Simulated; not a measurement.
# GdB2Ru3, PBE: a self-consistent calculation at fixed positions

Program: an electronic-structure code (development build), plane waves with its own PAW datasets. The cell is strained, with displaced atoms. It was generated, and needn't be a real material.

## Input

Lengths are in Å, energies in eV and positions fractional. Keys for the starting density, mixing and convergence are left out.

```yaml
crystal:
  lattice:
    - [5.414897, 0.093601, 0.112521]
    - [-2.626388, 4.804556, -0.031904]
    - [0.061945, 0.015483, 3.035056]
  atoms:
    - { symbol: Gd, position: [0.983797, 0.991907, 0.011389] }
    - { symbol: B, position: [0.326761, 0.674945, 0.988156] }
    - { symbol: B, position: [0.672926, 0.33239, 0.021868] }
    - { symbol: Ru, position: [0.49713, 0.005608, 0.527593] }
    - { symbol: Ru, position: [0.500957, 0.498133, 0.521534] }
    - { symbol: Ru, position: [0.986985, 0.486312, 0.482647] }
kpoints:
  mp_grid: { grid: [4, 4, 6], shift: [0.0, 0.0, 0.5] }
magnetization:
  spin_polarized: false
scf:
  occupations: { method: fermi_dirac }
  lower_state_search: "off"
hamiltonian:
  pseudopotentials: { kind: paw }
  xc: pbe
basis:
  ecutwfc: 420
```

## Result

- Free energy: -27275.6021 eV per cell, -4545.9337 eV per atom (its zero depends on the PAW datasets)
- Energy extrapolated to zero smearing: -27275.2074 eV per cell
- Valence electrons: 72
- k-points at the start of the run: 48
- Spin: not polarised

Electrons near each atom are the smooth valence density's integral over a sphere (radii in Å: Gd 1.40, B 1.15, Ru 1.40). The spheres may overlap, only waves up to 11 Å⁻¹ are summed, and the values aren't ionic charges.

| Atom | Electrons |
|---|---|
| Gd 1 | 15.97 |
| B 2 | 3.09 |
| B 3 | 3.24 |
| Ru 4 | 15.49 |
| Ru 5 | 15.48 |
| Ru 6 | 15.52 |

Long-wave Fourier components of the smooth valence density, as its integral over the cell times exp(-iG·r), in electrons:

| h k l | d, Å | Re | Im |
|---|---|---|---|
| 0 1 0 | 4.849 | -0.89 | -0.97 |
| 1 0 0 | 4.793 | -0.98 | 2.36 |
| 1 -1 0 | 4.658 | -1.26 | -0.20 |
| 0 0 1 | 3.033 | -15.5 | 1.09 |
| 1 1 0 | 2.817 | 3.18 | 0.13 |
| 1 -2 0 | 2.735 | 3.02 | -1.19 |
| 2 -1 0 | 2.705 | 2.86 | 1.64 |
| 1 0 1 | 2.611 | 16.8 | -3.80 |
| 0 1 1 | 2.582 | 16.1 | 2.19 |
| 1 -1 1 | 2.578 | 16.0 | 0.96 |
| 0 1 -1 | 2.561 | 16.4 | 0.96 |
| 1 0 -1 | 2.517 | 15.4 | 4.29 |
| 1 -1 -1 | 2.506 | 15.6 | 0.97 |
| 0 2 0 | 2.425 | 30.2 | 1.87 |

This state isn't known to be the ground state.
